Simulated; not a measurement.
# AuCu3, ωPBEh: a self-consistent calculation at fixed positions

Program: an electronic-structure code (development build), plane waves with its own PAW datasets. The cell matches entry 5910053 of the Crystallography Open Database, at 1.028 times its volume per atom.

## Input

Lengths are in Å, energies in eV and positions fractional. Keys for the starting density, mixing and convergence are left out.

```yaml
crystal:
  lattice:
    - [3.78216138, 0.0, 0.0]
    - [0.0, 3.78216138, 0.0]
    - [0.0, 0.0, 3.78216138]
  atoms:
    - { symbol: Au, position: [0.0, 0.0, 0.0] }
    - { symbol: Cu, position: [0.0, 0.5, 0.5], spin: 1.0 }
    - { symbol: Cu, position: [0.5, 0.0, 0.5], spin: 1.0 }
    - { symbol: Cu, position: [0.5, 0.5, 0.0], spin: 1.0 }
kpoints:
  mp_grid: { grid: [3, 3, 3], shift: [0, 0, 0] }
magnetization:
  spin_polarized: true
scf:
  occupations: { method: fermi_dirac }
hamiltonian:
  pseudopotentials: { kind: paw }
  xc: wpbeh
basis:
  ecutwfc: 420
```

## Result

The hybrid ran on the mesh above. Its free energy and density were then corrected to a 5×5×5 mesh, by adding the change that a PBE run showed between the two meshes.

- Free energy: -33014.3452 eV per cell, -8253.5863 eV per atom (its zero depends on the PAW datasets)
- Valence electrons: 76
- k-points at the start of the run: 4
- Spin: collinear, with every site's spin moment under 0.01 μB

Electrons near each atom are the smooth valence density's integral over a sphere (radii in Å: Au 1.40, Cu 1.40). The spheres may overlap, only waves up to 11 Å⁻¹ are summed, and the values aren't ionic charges.

| Atom | Electrons |
|---|---|
| Au 1 | 18.04 |
| Cu 2 | 18.66 |
| Cu 3 | 18.66 |
| Cu 4 | 18.66 |

Long-wave Fourier components of the smooth valence density, as its integral over the cell times exp(-iG·r), in electrons:

| h k l | d, Å | Re | Im |
|---|---|---|---|
| 0 0 1 | 3.782 | -2.09 | 0.00 |
| 0 1 0 | 3.782 | -2.09 | 0.00 |
| 1 0 0 | 3.782 | -2.09 | 0.00 |
| 0 1 1 | 2.674 | -3.36 | 0.00 |
| 0 1 -1 | 2.674 | -3.36 | 0.00 |
| 1 0 1 | 2.674 | -3.36 | 0.00 |
| 1 0 -1 | 2.674 | -3.36 | 0.00 |
| 1 1 0 | 2.674 | -3.36 | 0.00 |
| 1 -1 0 | 2.674 | -3.36 | 0.00 |
| 1 1 1 | 2.184 | 44.7 | 0.00 |
| 1 1 -1 | 2.184 | 44.7 | 0.00 |
| 1 -1 1 | 2.184 | 44.7 | 0.00 |
| 1 -1 -1 | 2.184 | 44.7 | 0.00 |
| 0 0 2 | 1.891 | 39.2 | 0.00 |

This state isn't known to be the ground state.
